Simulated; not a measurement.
# KF6FeRb2, a composed functional +U: a self-consistent calculation at fixed positions

Program: an electronic-structure code (development build), plane waves with its own PAW datasets. The cell is a known structure type with other elements put in, at an estimated volume. It was generated, and needn't be a real material.

## Input

Lengths are in Å, energies in eV and positions fractional. Keys for the starting density, mixing and convergence are left out.

```yaml
crystal:
  lattice:
    - [0.0, 4.425359, 4.425359]
    - [4.425359, 0.0, 4.425359]
    - [4.425359, 4.425359, 0.0]
  atoms:
    - { symbol: K, position: [0.5, 0.5, 0.5] }
    - { symbol: F, position: [0.776, 0.224, 0.224] }
    - { symbol: F, position: [0.224, 0.776, 0.224] }
    - { symbol: F, position: [0.224, 0.776, 0.776] }
    - { symbol: F, position: [0.776, 0.224, 0.776] }
    - { symbol: F, position: [0.224, 0.224, 0.776] }
    - { symbol: F, position: [0.776, 0.776, 0.224] }
    - { symbol: Fe, position: [0.0, 0.0, 0.0], spin: 4.0 }
    - { symbol: Rb, position: [0.25, 0.25, 0.25] }
    - { symbol: Rb, position: [0.75, 0.75, 0.75] }
kpoints:
  mp_grid: { grid: [4, 4, 4], shift: [0.0, 0.0, 0.0] }
magnetization:
  spin_polarized: true
scf:
  occupations: { method: methfessel_paxton, width: 0.0863 }
hamiltonian:
  pseudopotentials: { kind: paw }
  xc: { exchange: { slater: 0.17, rpw86: 0.83 }, correlation: pbe }
  hubbard: { sites: [{ species: Fe, l: d, u_eff: 3.89 }], projectors: atomic }
basis:
  ecutwfc: 420
```

## Result

- Free energy: -17444.6346 eV per cell, -1744.4635 eV per atom (its zero depends on the PAW datasets)
- Energy extrapolated to zero smearing: -17444.6346 eV per cell
- Valence electrons: 85
- k-points at the start of the run: 8
- Spin: collinear
- Total spin moment of the cell: about 5.0 μB

Electrons near each atom are the smooth valence density's integral over a sphere (radii in Å: K 1.40, F 0.96, Fe 1.40, Rb 1.40). The spheres may overlap, only waves up to 11 Å⁻¹ are summed, and the values aren't ionic charges. The spin moments are the program's own, from other spheres that don't overlap.

| Atom | Electrons | Spin moment, μB |
|---|---|---|
| K 1 | 7.99 | 0.01 |
| F 2 | 6.69 | 0.10 |
| F 3 | 6.69 | 0.10 |
| F 4 | 6.69 | 0.10 |
| F 5 | 6.69 | 0.10 |
| F 6 | 6.69 | 0.10 |
| F 7 | 6.69 | 0.10 |
| Fe 8 | 15.64 | 4.01 |
| Rb 9 | 7.43 | 0.00 |
| Rb 10 | 7.43 | 0.00 |

Eigenvalues of the Hubbard occupation matrices (spin up; spin down):

- Fe 8 3d: 0.99 0.99 1.00 1.00 1.00; 0.12 0.12 0.12 0.33 0.33

Long-wave Fourier components of the smooth valence density, as its integral over the cell times exp(-iG·r), in electrons:

| h k l | d, Å | Re | Im |
|---|---|---|---|
| 0 0 1 | 5.110 | 12.9 | 0.00 |
| 0 1 0 | 5.110 | 12.9 | 0.00 |
| 1 0 0 | 5.110 | 12.9 | 0.00 |
| 1 1 1 | 5.110 | 12.9 | 0.00 |
| 0 1 1 | 4.425 | 21.1 | 0.00 |
| 1 0 1 | 4.425 | 21.1 | 0.00 |
| 1 1 0 | 4.425 | 21.1 | 0.00 |
| 0 1 -1 | 3.129 | 15.2 | 0.00 |
| 1 0 -1 | 3.129 | 15.2 | 0.00 |
| 1 1 2 | 3.129 | 15.2 | 0.00 |
| 1 -1 0 | 3.129 | 15.2 | 0.00 |
| 1 2 1 | 3.129 | 15.2 | 0.00 |
| 2 1 1 | 3.129 | 15.2 | 0.00 |
| 0 1 2 | 2.669 | 4.31 | 0.00 |

This state isn't known to be the ground state.
